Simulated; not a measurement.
# S4SbCu3, r2SCAN: a self-consistent calculation at fixed positions

Program: an electronic-structure code (development build), plane waves with its own PAW datasets. The cell matches entry 8104122 of the Crystallography Open Database, at 1.002 times its volume per atom.

## Input

Lengths are in Å, energies in eV and positions fractional. Keys for the starting density, mixing and convergence are left out.

```yaml
crystal:
  lattice:
    - [-2.69723612, 2.69723612, 5.38501632]
    - [2.69723612, -2.69723612, 5.38501632]
    - [2.69723612, 2.69723612, -5.38501632]
  atoms:
    - { symbol: S, position: [0.61685, 0.61685, 0.49154] }
    - { symbol: S, position: [0.38315, 0.87469, 0.0] }
    - { symbol: S, position: [0.12531, 0.12531, 0.50846] }
    - { symbol: S, position: [0.87469, 0.38315, 0.0] }
    - { symbol: Sb, position: [0.0, 0.0, 0.0] }
    - { symbol: Cu, position: [0.25, 0.75, 0.5] }
    - { symbol: Cu, position: [0.75, 0.25, 0.5] }
    - { symbol: Cu, position: [0.5, 0.5, 0.0] }
kpoints:
  mp_grid: { grid: [4, 4, 5], shift: [0.0, 0.0, 0.0] }
magnetization:
  spin_polarized: true
scf:
  occupations: { method: gaussian, width: 0.0821 }
hamiltonian:
  pseudopotentials: { kind: paw }
  xc: r2scan
basis:
  ecutwfc: 500
```

## Result

- Free energy: -30018.5185 eV per cell, -3752.3148 eV per atom (its zero depends on the PAW datasets)
- Energy extrapolated to zero smearing: -30018.5176 eV per cell
- Valence electrons: 96
- k-points at the start of the run: 27
- Spin: collinear, with every site's spin moment under 0.01 μB

Electrons near each atom are the smooth valence density's integral over a sphere (radii in Å: S 1.32, Sb 1.40, Cu 1.40). The spheres may overlap, only waves up to 11 Å⁻¹ are summed, and the values aren't ionic charges.

| Atom | Electrons |
|---|---|
| S 1 | 5.47 |
| S 2 | 5.47 |
| S 3 | 5.47 |
| S 4 | 5.47 |
| Sb 5 | 13.26 |
| Cu 6 | 18.75 |
| Cu 7 | 18.75 |
| Cu 8 | 18.67 |

Long-wave Fourier components of the smooth valence density, as its integral over the cell times exp(-iG·r), in electrons:

| h k l | d, Å | Re | Im |
|---|---|---|---|
| 1 1 -1 | 5.385 | -6.01 | 0.00 |
| 0 1 0 | 4.823 | -5.61 | 0.00 |
| 0 1 -1 | 4.823 | -5.61 | 0.00 |
| 1 0 0 | 4.823 | -5.61 | 0.00 |
| 1 0 -1 | 4.823 | -5.61 | 0.00 |
| 0 0 1 | 3.814 | -5.71 | 0.00 |
| 1 -1 0 | 3.814 | -5.71 | 0.00 |
| 0 2 -1 | 3.113 | 53.5 | 11.1 |
| 1 1 0 | 3.113 | 53.5 | -11.1 |
| 1 1 -2 | 3.113 | 53.5 | -11.1 |
| 2 0 -1 | 3.113 | 53.5 | 11.1 |
| 1 2 -2 | 2.989 | -5.73 | 0.00 |
| 1 2 -1 | 2.989 | -5.73 | 0.00 |
| 2 1 -2 | 2.989 | -5.73 | 0.00 |

This state isn't known to be the ground state.
